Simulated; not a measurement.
# Br6Tl2, PBE with spin-orbit coupling: a self-consistent calculation at fixed positions

Program: an electronic-structure code (development build), plane waves with its own PAW datasets. The cell is a known structure type with other elements put in, at an estimated volume. It was generated, and needn't be a real material.

## Input

Lengths are in Å, energies in eV and positions fractional. Keys for the starting density, mixing and convergence are left out.

```yaml
crystal:
  lattice:
    - [3.587398, 6.199879, 0.0]
    - [3.587398, -6.199879, 0.0]
    - [2.393951, 0.0, -6.342108]
  atoms:
    - { symbol: Br, position: [0.224, 0.224, 0.798] }
    - { symbol: Br, position: [0.776, 0.776, 0.202] }
    - { symbol: Br, position: [0.962, 0.6, 0.736] }
    - { symbol: Br, position: [0.4, 0.038, 0.264] }
    - { symbol: Br, position: [0.038, 0.4, 0.264] }
    - { symbol: Br, position: [0.6, 0.962, 0.736] }
    - { symbol: Tl, position: [0.175, 0.825, 0.0] }
    - { symbol: Tl, position: [0.825, 0.175, 0.0] }
kpoints:
  mp_grid: { grid: [3, 3, 3], shift: [0.0, 0.0, 0.5] }
magnetization:
  noncollinear: true
  spin_orbit: true
scf:
  occupations: { method: fermi_dirac, width: 0.0354 }
hamiltonian:
  pseudopotentials: { kind: paw_fr }
  xc: pbe
basis:
  ecutwfc: 420
```

## Result

- Free energy: -39664.6082 eV per cell, -4958.0760 eV per atom (its zero depends on the PAW datasets)
- Energy extrapolated to zero smearing: -39664.6082 eV per cell
- Valence electrons: 68
- k-points at the start of the run: 10
- Spin: spinor wavefunctions, with every site's spin moment under 0.01 μB

Electrons near each atom are the smooth valence density's integral over a sphere (radii in Å: Br 1.40, Tl 1.40). The spheres may overlap, only waves up to 11 Å⁻¹ are summed, and the values aren't ionic charges.

| Atom | Electrons |
|---|---|
| Br 1 | 6.03 |
| Br 2 | 6.03 |
| Br 3 | 5.99 |
| Br 4 | 5.99 |
| Br 5 | 5.99 |
| Br 6 | 5.99 |
| Tl 7 | 11.16 |
| Tl 8 | 11.16 |

Long-wave Fourier components of the smooth valence density, as the integral over the cell of the density times exp(-iG·r), in electrons:

| h k l | d, Å | Re | Im |
|---|---|---|---|
| 0 0 1 | 6.342 | 23.2 | 0.00 |
| 1 -1 0 | 6.200 | -15.9 | 0.00 |
| 0 1 0 | 5.903 | 13.2 | 0.00 |
| 1 0 0 | 5.903 | 13.2 | 0.00 |
| 0 1 1 | 5.201 | 10.8 | 0.00 |
| 1 0 1 | 5.201 | 10.8 | 0.00 |
| 1 -1 1 | 4.433 | -7.06 | 0.00 |
| 1 -1 -1 | 4.433 | -7.06 | 0.00 |
| 0 1 -1 | 3.776 | 6.94 | 0.00 |
| 1 0 -1 | 3.776 | 6.94 | 0.00 |
| 1 1 1 | 3.526 | 11.7 | 0.00 |
| 1 -2 0 | 3.519 | -17.1 | 0.00 |
| 2 -1 0 | 3.519 | -17.1 | 0.00 |
| 1 1 0 | 3.356 | -3.86 | 0.00 |

This state isn't known to be the ground state.
